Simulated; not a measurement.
# AuY2Ge, HSE06: a self-consistent calculation at fixed positions

Program: an electronic-structure code (development build), plane waves with its own PAW datasets. The system is an isolated atom, molecule or cluster in a periodic box.

## Input

Lengths are in Å, energies in eV and positions fractional. Keys for the starting density, mixing and convergence are left out.

```yaml
crystal:
  lattice:
    - [11.180583, 0.0, 0.0]
    - [0.0, 13.327315, 0.0]
    - [0.0, 0.0, 11.939177]
  atoms:
    - { symbol: Au, position: [0.544471833, 0.554184659, 0.386756363] }
    - { symbol: "Y", position: [0.587002538, 0.346472818, 0.473048418] }
    - { symbol: "Y", position: [0.549598926, 0.653527182, 0.613243637] }
    - { symbol: Ge, position: [0.412997462, 0.461669233, 0.598043992] }
kpoints:
  mp_grid: { grid: [1, 1, 1], shift: [0, 0, 0] }
magnetization:
  spin_polarized: false
scf:
  occupations: { method: fermi_dirac }
hamiltonian:
  pseudopotentials: { kind: paw }
  xc: hse06
basis:
  ecutwfc: 420
```

## Result

- Free energy: -25142.9401 eV per cell, -6285.7350 eV per atom (its zero depends on the PAW datasets)
- Valence electrons: 55
- k-points at the start of the run: 1
- Spin: not polarised

Electrons near each atom are the smooth valence density's integral over a sphere (radii in Å: Au 1.40, Y 1.40, Ge 1.40). The spheres may overlap, only waves up to 11 Å⁻¹ are summed, and the values aren't ionic charges.

| Atom | Electrons |
|---|---|
| Au 1 | 17.75 |
| Y 2 | 8.67 |
| Y 3 | 8.63 |
| Ge 4 | 12.61 |

Long-wave Fourier components of the smooth valence density, as its integral over the cell times exp(-iG·r), in electrons:

| h k l | d, Å | Re | Im |
|---|---|---|---|
| 0 1 0 | 13.327 | -42.9 | 2.93 |
| 0 0 1 | 11.939 | -42.9 | 0.82 |
| 1 0 0 | 11.181 | -47.5 | 6.12 |
| 0 1 1 | 8.893 | 32.7 | 0.63 |
| 0 1 -1 | 8.893 | 33.7 | -1.01 |
| 1 1 0 | 8.566 | 35.6 | -6.18 |
| 1 -1 0 | 8.566 | 39.0 | 1.32 |
| 1 0 1 | 8.161 | 43.2 | -4.92 |
| 1 0 -1 | 8.161 | 30.8 | -5.07 |
| 1 1 1 | 6.960 | -34.1 | -0.39 |
| 1 1 -1 | 6.960 | -22.5 | 6.52 |
| 1 -1 1 | 6.960 | -36.0 | 1.15 |
| 1 -1 -1 | 6.960 | -22.9 | 0.34 |
| 0 2 0 | 6.664 | 19.0 | -4.83 |

This state isn't known to be the ground state.
